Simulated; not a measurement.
# PbNCa3, PBE with spin-orbit coupling: a self-consistent calculation at fixed positions

Program: an electronic-structure code (development build), plane waves with its own PAW datasets. The cell matches entry 1527233 of the Crystallography Open Database, at 0.987 times its volume per atom.

## Input

Lengths are in Å, energies in eV and positions fractional. Keys for the starting density, mixing and convergence are left out.

```yaml
crystal:
  lattice:
    - [4.932759, 0.0, 0.0]
    - [0.0, 4.932759, 0.0]
    - [0.0, 0.0, 4.932759]
  atoms:
    - { symbol: Pb, position: [0.5, 0.5, 0.5] }
    - { symbol: "N", position: [0.0, 0.0, 0.0] }
    - { symbol: Ca, position: [0.0, 0.5, 0.5] }
    - { symbol: Ca, position: [0.5, 0.0, 0.5] }
    - { symbol: Ca, position: [0.5, 0.5, 0.0] }
kpoints:
  mp_grid: { grid: [4, 4, 4], shift: [0.0, 0.0, 0.0] }
magnetization:
  noncollinear: true
  spin_orbit: true
scf:
  occupations: { method: gaussian, width: 0.084 }
hamiltonian:
  pseudopotentials: { kind: paw_fr }
  xc: pbe
basis:
  ecutwfc: 420
```

## Result

- Free energy: -17770.4548 eV per cell, -3554.0910 eV per atom (its zero depends on the PAW datasets)
- Energy extrapolated to zero smearing: -17770.4507 eV per cell
- Valence electrons: 49
- k-points at the start of the run: 10
- Spin: spinor wavefunctions, with every site's spin moment under 0.01 μB

Electrons near each atom are the smooth valence density's integral over a sphere (radii in Å: Pb 1.40, N 1.02, Ca 1.40). The spheres may overlap, only waves up to 11 Å⁻¹ are summed, and the values aren't ionic charges.

| Atom | Electrons |
|---|---|
| Pb 1 | 13.08 |
| N 2 | 4.26 |
| Ca 3 | 8.87 |
| Ca 4 | 8.87 |
| Ca 5 | 8.87 |

Long-wave Fourier components of the smooth valence density, as its integral over the cell times exp(-iG·r), in electrons:

| h k l | d, Å | Re | Im |
|---|---|---|---|
| 0 0 1 | 4.933 | -14.2 | 0.00 |
| 0 1 0 | 4.933 | -14.2 | 0.00 |
| 1 0 0 | 4.933 | -14.2 | 0.00 |
| 0 1 1 | 3.488 | 6.43 | 0.00 |
| 0 1 -1 | 3.488 | 6.43 | 0.00 |
| 1 0 1 | 3.488 | 6.43 | 0.00 |
| 1 0 -1 | 3.488 | 6.43 | 0.00 |
| 1 1 0 | 3.488 | 6.43 | 0.00 |
| 1 -1 0 | 3.488 | 6.43 | 0.00 |
| 1 1 1 | 2.848 | 12.3 | 0.00 |
| 1 1 -1 | 2.848 | 12.3 | 0.00 |
| 1 -1 1 | 2.848 | 12.3 | 0.00 |
| 1 -1 -1 | 2.848 | 12.3 | 0.00 |
| 0 0 2 | 2.466 | 22.5 | 0.00 |

This state isn't known to be the ground state.
